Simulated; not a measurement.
# Sm2Se6Yb2, a composed functional: a self-consistent calculation at fixed positions

Program: an electronic-structure code (development build), plane waves with its own PAW datasets. The cell is a slab in vacuum. It was generated, and needn't be a real material.

## Input

Lengths are in Å, energies in eV and positions fractional. Keys for the starting density, mixing and convergence are left out.

```yaml
crystal:
  lattice:
    - [9.930534, 0.0, 0.0]
    - [0.094695, 4.088323, 0.0]
    - [0.0, 0.0, 14.008374]
  atoms:
    - { symbol: Sm, position: [0.753803, 0.808971, 0.036997], spin: 5.0 }
    - { symbol: Sm, position: [0.244931, 0.244078, 0.063672], spin: 5.0 }
    - { symbol: Se, position: [0.961059, 0.819447, 0.41814] }
    - { symbol: Se, position: [0.454638, 0.745308, 0.1577] }
    - { symbol: Se, position: [0.080217, 0.754343, 0.155385] }
    - { symbol: Se, position: [0.572323, 0.823233, 0.409442] }
    - { symbol: Se, position: [0.797605, 0.337708, 0.206606] }
    - { symbol: Se, position: [0.285789, 0.207327, 0.391111] }
    - { symbol: Yb, position: [0.018012, 0.300667, 0.292812], spin: 1.0 }
    - { symbol: Yb, position: [0.51323, 0.251937, 0.301702], spin: 1.0 }
kpoints:
  mp_grid: { grid: [2, 5, 1], shift: [0.5, 0.5, 0.0] }
magnetization:
  spin_polarized: true
scf:
  occupations: { method: fermi_dirac, width: 0.1315 }
hamiltonian:
  pseudopotentials: { kind: paw }
  xc: { exchange: { slater: 0.83, rpw86: 0.17 }, correlation: lyp }
basis:
  ecutwfc: 420
```

## Result

- Free energy: -75356.7707 eV per cell, -7535.6771 eV per atom (its zero depends on the PAW datasets)
- Energy extrapolated to zero smearing: -75356.0169 eV per cell
- Valence electrons: 176
- k-points at the start of the run: 5
- Spin: collinear
- Total spin moment of the cell: about 11.3 μB

Electrons near each atom are the smooth valence density's integral over a sphere (radii in Å: Sm 1.40, Se 1.40, Yb 1.40). The spheres may overlap, only waves up to 11 Å⁻¹ are summed, and the values aren't ionic charges. The spin moments are the program's own, from other spheres that don't overlap.

| Atom | Electrons | Spin moment, μB |
|---|---|---|
| Sm 1 | 13.64 | 5.78 |
| Sm 2 | 13.69 | 5.64 |
| Se 3 | 14.82 | -0.03 |
| Se 4 | 14.94 | -0.06 |
| Se 5 | 15.06 | -0.06 |
| Se 6 | 14.97 | -0.01 |
| Se 7 | 15.02 | -0.05 |
| Se 8 | 14.79 | -0.02 |
| Yb 9 | 22.15 | -0.16 |
| Yb 10 | 22.22 | -0.07 |

Long-wave Fourier components of the smooth valence density, as its integral over the cell times exp(-iG·r), in electrons:

| h k l | d, Å | Re | Im |
|---|---|---|---|
| 0 0 1 | 14.008 | -2.35 | -122 |
| 1 0 0 | 9.928 | 1.67 | -2.23 |
| 1 0 1 | 8.100 | 1.32 | -0.52 |
| 1 0 -1 | 8.100 | 6.43 | 2.36 |
| 0 0 2 | 7.004 | -21.6 | 13.3 |
| 1 0 2 | 5.723 | -3.73 | -9.21 |
| 1 0 -2 | 5.723 | -0.95 | 3.84 |
| 2 0 0 | 4.964 | 31.2 | -2.91 |
| 2 0 1 | 4.679 | -37.0 | -36.6 |
| 2 0 -1 | 4.679 | -32.0 | 37.9 |
| 0 0 3 | 4.670 | 15.5 | -28.7 |
| 1 0 3 | 4.225 | -22.2 | 5.57 |
| 1 0 -3 | 4.225 | 8.91 | -5.99 |
| 0 1 0 | 4.088 | 5.94 | -12.2 |

This state isn't known to be the ground state. An open f shell has many self-consistent states, and a run often ends in a higher one.
